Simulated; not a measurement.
# PdSr2O3, PBE +U with spin-orbit coupling: a self-consistent calculation at fixed positions

Program: an electronic-structure code (development build), plane waves with its own PAW datasets. The cell is strained, with displaced atoms. It was generated, and needn't be a real material.

## Input

Lengths are in Å, energies in eV and positions fractional. Keys for the starting density, mixing and convergence are left out.

```yaml
crystal:
  lattice:
    - [0.128369, 4.004212, -0.073136]
    - [3.680347, 0.113928, -0.106722]
    - [2.098244, 2.176991, -6.404122]
  atoms:
    - { symbol: Pd, position: [0.478029, 0.007921, 0.003599], spin: 1, spin_axis: [0.29628, 0.3074, -0.90428] }
    - { symbol: Sr, position: [0.138968, 0.638984, 0.711334] }
    - { symbol: Sr, position: [0.865715, 0.356317, 0.289904] }
    - { symbol: O, position: [0.329864, 0.837483, 0.31617] }
    - { symbol: O, position: [0.66666, 0.157836, 0.681469] }
    - { symbol: O, position: [0.994199, 0.991462, 0.009374] }
kpoints:
  mp_grid: { grid: [5, 5, 3], shift: [0.5, 0.0, 0.5] }
magnetization:
  noncollinear: true
  spin_orbit: true
scf:
  occupations: { method: gaussian, width: 0.0696 }
hamiltonian:
  pseudopotentials: { kind: paw_fr }
  xc: pbe
  hubbard:
    projectors: all-electron-ortho-atomic
    sites: [{ species: Pd, l: d, u: 3.95, j: 0.98 }]
basis:
  ecutwfc: 420
```

## Result

- Free energy: -15770.2888 eV per cell, -2628.3815 eV per atom (its zero depends on the PAW datasets)
- Energy extrapolated to zero smearing: -15770.2888 eV per cell
- Valence electrons: 56
- k-points at the start of the run: 75
- Spin: spinor wavefunctions, with every site's spin moment under 0.01 μB

Electrons near each atom are the smooth valence density's integral over a sphere (radii in Å: Pd 1.40, Sr 1.40, O 0.95). The spheres may overlap, only waves up to 11 Å⁻¹ are summed, and the values aren't ionic charges.

| Atom | Electrons |
|---|---|
| Pd 1 | 17.79 |
| Sr 2 | 8.10 |
| Sr 3 | 8.13 |
| O 4 | 5.64 |
| O 5 | 5.62 |
| O 6 | 5.72 |

Eigenvalues of the Hubbard occupation matrices (spin and orbital together):

- Pd 1 4d: 0.52 0.52 0.94 0.94 0.99 0.99 0.99 0.99 0.99 0.99

Long-wave Fourier components of the smooth valence density, as the integral over the cell of the density times exp(-iG·r), in electrons:

| h k l | d, Å | Re | Im |
|---|---|---|---|
| 0 0 1 | 6.303 | 13.1 | -0.72 |
| 1 0 1 | 3.848 | -7.63 | -1.95 |
| 1 0 0 | 3.773 | -5.54 | -1.82 |
| 0 1 1 | 3.580 | 16.7 | -0.91 |
| 0 1 0 | 3.470 | 16.0 | -0.41 |
| 0 0 2 | 3.152 | 1.69 | -1.10 |
| 1 0 2 | 2.947 | -6.70 | -1.03 |
| 1 0 -1 | 2.848 | -5.77 | -1.25 |
| 0 1 2 | 2.847 | 14.7 | -1.53 |
| 1 1 1 | 2.790 | -23.6 | -0.82 |
| 0 1 -1 | 2.688 | 13.6 | 0.25 |
| 1 -1 0 | 2.624 | -21.9 | -1.74 |
| 1 1 2 | 2.618 | -0.85 | -0.44 |
| 1 1 0 | 2.489 | -0.80 | -0.40 |

This state isn't known to be the ground state.
